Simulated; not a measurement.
# PdN2Be2, r2SCAN: a self-consistent calculation at fixed positions

Program: an electronic-structure code (development build), plane waves with its own PAW datasets. The cell is a known structure type with other elements put in, at an estimated volume. It was generated, and needn't be a real material.

## Input

Lengths are in Å, energies in eV and positions fractional. Keys for the starting density, mixing and convergence are left out.

```yaml
crystal:
  lattice:
    - [1.463345, 2.534583, 0.0]
    - [-1.463345, 2.534583, 0.0]
    - [0.0, 0.0, 5.038744]
  atoms:
    - { symbol: Pd, position: [0.0, 0.0, 0.0] }
    - { symbol: "N", position: [0.33333, 0.33334, 0.2759] }
    - { symbol: "N", position: [0.66667, 0.66666, 0.7241] }
    - { symbol: Be, position: [0.33333, 0.33334, 0.622] }
    - { symbol: Be, position: [0.66667, 0.66666, 0.378] }
kpoints:
  mp_grid: { grid: [7, 7, 4], shift: [0.0, 0.0, 0.5] }
magnetization:
  spin_polarized: false
scf:
  occupations: { method: gaussian, width: 0.0511 }
  lower_state_search: "off"
hamiltonian:
  pseudopotentials: { kind: paw }
  xc: r2scan
basis:
  ecutwfc: 500
```

## Result

- Free energy: -7942.3960 eV per cell, -1588.4792 eV per atom (its zero depends on the PAW datasets)
- Energy extrapolated to zero smearing: -7942.3947 eV per cell
- Valence electrons: 32
- k-points at the start of the run: 24
- Spin: not polarised

Electrons near each atom are the smooth valence density's integral over a sphere (radii in Å: Pd 1.40, N 1.02, Be 1.31). The spheres may overlap, only waves up to 11 Å⁻¹ are summed, and the values aren't ionic charges.

| Atom | Electrons |
|---|---|
| Pd 1 | 17.76 |
| N 2 | 5.18 |
| N 3 | 5.18 |
| Be 4 | 3.77 |
| Be 5 | 3.77 |

Long-wave Fourier components of the smooth valence density, as its integral over the cell times exp(-iG·r), in electrons:

| h k l | d, Å | Re | Im |
|---|---|---|---|
| 0 0 1 | 5.039 | 11.9 | 0.00 |
| 0 1 0 | 2.535 | 6.69 | 0.00 |
| 1 0 0 | 2.535 | 6.69 | 0.00 |
| 1 1 0 | 2.535 | 6.69 | 0.00 |
| 0 0 2 | 2.519 | 4.45 | 0.00 |
| 0 1 1 | 2.264 | 5.33 | 0.00 |
| 0 1 -1 | 2.264 | 13.6 | 0.00 |
| 1 0 1 | 2.264 | 5.33 | 0.00 |
| 1 0 -1 | 2.264 | 13.6 | 0.00 |
| 1 1 1 | 2.264 | 13.6 | 0.00 |
| 1 1 -1 | 2.264 | 5.33 | 0.00 |
| 0 1 2 | 1.787 | 8.75 | 0.00 |
| 0 1 -2 | 1.787 | 6.72 | 0.00 |
| 1 0 2 | 1.787 | 8.75 | 0.00 |

This state isn't known to be the ground state.
